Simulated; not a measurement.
# InNCe3, PBE: a self-consistent calculation at fixed positions

Program: an electronic-structure code (development build), plane waves with its own PAW datasets. The cell is a known structure type with other elements put in, then strained and with its atoms displaced. It was generated, and needn't be a real material.

## Input

Lengths are in Å, energies in eV and positions fractional. Keys for the starting density, mixing and convergence are left out.

```yaml
crystal:
  lattice:
    - [4.978261, 0.006888, -0.000684]
    - [0.006888, 4.97521, 0.024941]
    - [-0.000684, 0.024941, 4.971067]
  atoms:
    - { symbol: In, position: [0.998479, 0.965084, 0.975979] }
    - { symbol: "N", position: [0.500539, 0.51843, 0.498727] }
    - { symbol: Ce, position: [0.481359, 0.502217, 0.004694] }
    - { symbol: Ce, position: [0.987113, 0.475526, 0.512286] }
    - { symbol: Ce, position: [0.490694, 0.964192, 0.517901] }
kpoints:
  mp_grid: { grid: [4, 4, 4], shift: [0.0, 0.0, 0.0] }
magnetization:
  spin_polarized: true
scf:
  occupations: { method: fermi_dirac }
hamiltonian:
  pseudopotentials: { kind: paw }
  xc: pbe
basis:
  ecutwfc: 420
```

## Result

- Free energy: -25712.5683 eV per cell, -5142.5137 eV per atom (its zero depends on the PAW datasets)
- Energy extrapolated to zero smearing: -25712.3443 eV per cell
- Valence electrons: 54
- k-points at the start of the run: 36
- Spin: collinear
- Total spin moment of the cell: about 2.3 μB

Electrons near each atom are the smooth valence density's integral over a sphere (radii in Å: In 1.40, N 1.02, Ce 1.40). The spheres may overlap, only waves up to 11 Å⁻¹ are summed, and the values aren't ionic charges. The spin moments are the program's own, from other spheres that don't overlap.

| Atom | Electrons | Spin moment, μB |
|---|---|---|
| In 1 | 11.53 | -0.02 |
| N 2 | 4.88 | -0.05 |
| Ce 3 | 9.43 | 0.63 |
| Ce 4 | 9.42 | 0.64 |
| Ce 5 | 9.49 | 0.53 |

Long-wave Fourier components of the smooth valence density, as its integral over the cell times exp(-iG·r), in electrons:

| h k l | d, Å | Re | Im |
|---|---|---|---|
| 1 0 0 | 4.978 | -2.08 | -0.67 |
| 0 1 0 | 4.975 | -2.45 | 3.53 |
| 0 0 1 | 4.971 | -2.16 | 2.88 |
| 0 1 1 | 3.534 | 6.12 | 2.73 |
| 1 1 0 | 3.524 | 6.82 | -0.89 |
| 1 0 -1 | 3.518 | 6.68 | -2.03 |
| 1 0 1 | 3.517 | 6.62 | 0.55 |
| 1 -1 0 | 3.514 | 6.53 | 0.78 |
| 0 1 -1 | 3.499 | 6.83 | -0.59 |
| 1 1 1 | 2.884 | 16.0 | 4.78 |
| 1 -1 -1 | 2.879 | 16.1 | -2.46 |
| 1 1 -1 | 2.865 | 15.9 | 4.45 |
| 1 -1 1 | 2.860 | 16.2 | -2.19 |
| 2 0 0 | 2.489 | 18.3 | 1.69 |

This state isn't known to be the ground state. An open f shell has many self-consistent states, and a run often ends in a higher one.
